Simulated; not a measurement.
# Cu2Cl2Sr, HSE06: a self-consistent calculation at fixed positions

Program: an electronic-structure code (development build), plane waves with its own PAW datasets. The cell is a known structure type with other elements put in, at an estimated volume. It was generated, and needn't be a real material.

## Input

Lengths are in Å, energies in eV and positions fractional. Keys for the starting density, mixing and convergence are left out.

```yaml
crystal:
  lattice:
    - [0.0, 4.46455, 0.0]
    - [4.46455, 0.0, 0.0]
    - [2.232275, 2.232275, -5.314941]
  atoms:
    - { symbol: Cu, position: [0.75, 0.25, 0.5], spin: 1.0 }
    - { symbol: Cu, position: [0.25, 0.75, 0.5], spin: 1.0 }
    - { symbol: Cl, position: [0.379, 0.379, 0.242] }
    - { symbol: Cl, position: [0.621, 0.621, 0.758] }
    - { symbol: Sr, position: [0.0, 0.0, 0.0] }
kpoints:
  mp_grid: { grid: [3, 3, 2], shift: [0, 0, 0] }
magnetization:
  spin_polarized: true
scf:
  occupations: { method: fermi_dirac }
hamiltonian:
  pseudopotentials: { kind: paw }
  xc: hse06
basis:
  ecutwfc: 420
```

## Result

The hybrid ran on the mesh above. Its free energy and density were then corrected to a 5×5×4 mesh, by adding the change that a PBE run showed between the two meshes.

- Free energy: -18956.3638 eV per cell, -3791.2728 eV per atom (its zero depends on the PAW datasets)
- Valence electrons: 62
- k-points at the start of the run: 8
- Spin: collinear, with every site's spin moment under 0.01 μB

Electrons near each atom are the smooth valence density's integral over a sphere (radii in Å: Cu 1.40, Cl 1.28, Sr 1.40). The spheres may overlap, only waves up to 11 Å⁻¹ are summed, and the values aren't ionic charges.

| Atom | Electrons |
|---|---|
| Cu 1 | 18.25 |
| Cu 2 | 18.25 |
| Cl 3 | 6.26 |
| Cl 4 | 6.26 |
| Sr 5 | 7.92 |

Long-wave Fourier components of the smooth valence density, as its integral over the cell times exp(-iG·r), in electrons:

| h k l | d, Å | Re | Im |
|---|---|---|---|
| 0 0 1 | 5.315 | -26.8 | 0.00 |
| 0 1 0 | 4.116 | -0.86 | 0.00 |
| 0 1 1 | 4.116 | -0.85 | 0.00 |
| 1 0 0 | 4.116 | -0.86 | 0.00 |
| 1 0 1 | 4.116 | -0.85 | 0.00 |
| 1 1 1 | 3.157 | -17.5 | 0.00 |
| 1 -1 0 | 3.157 | -17.5 | 0.00 |
| 0 1 2 | 2.775 | 8.19 | 0.00 |
| 0 1 -1 | 2.775 | 8.19 | 0.00 |
| 1 0 2 | 2.775 | 8.19 | 0.00 |
| 1 0 -1 | 2.775 | 8.19 | 0.00 |
| 1 1 0 | 2.714 | 32.2 | 0.00 |
| 1 1 2 | 2.714 | 32.2 | 0.00 |
| 1 -1 1 | 2.714 | 32.2 | 0.00 |

This state isn't known to be the ground state.
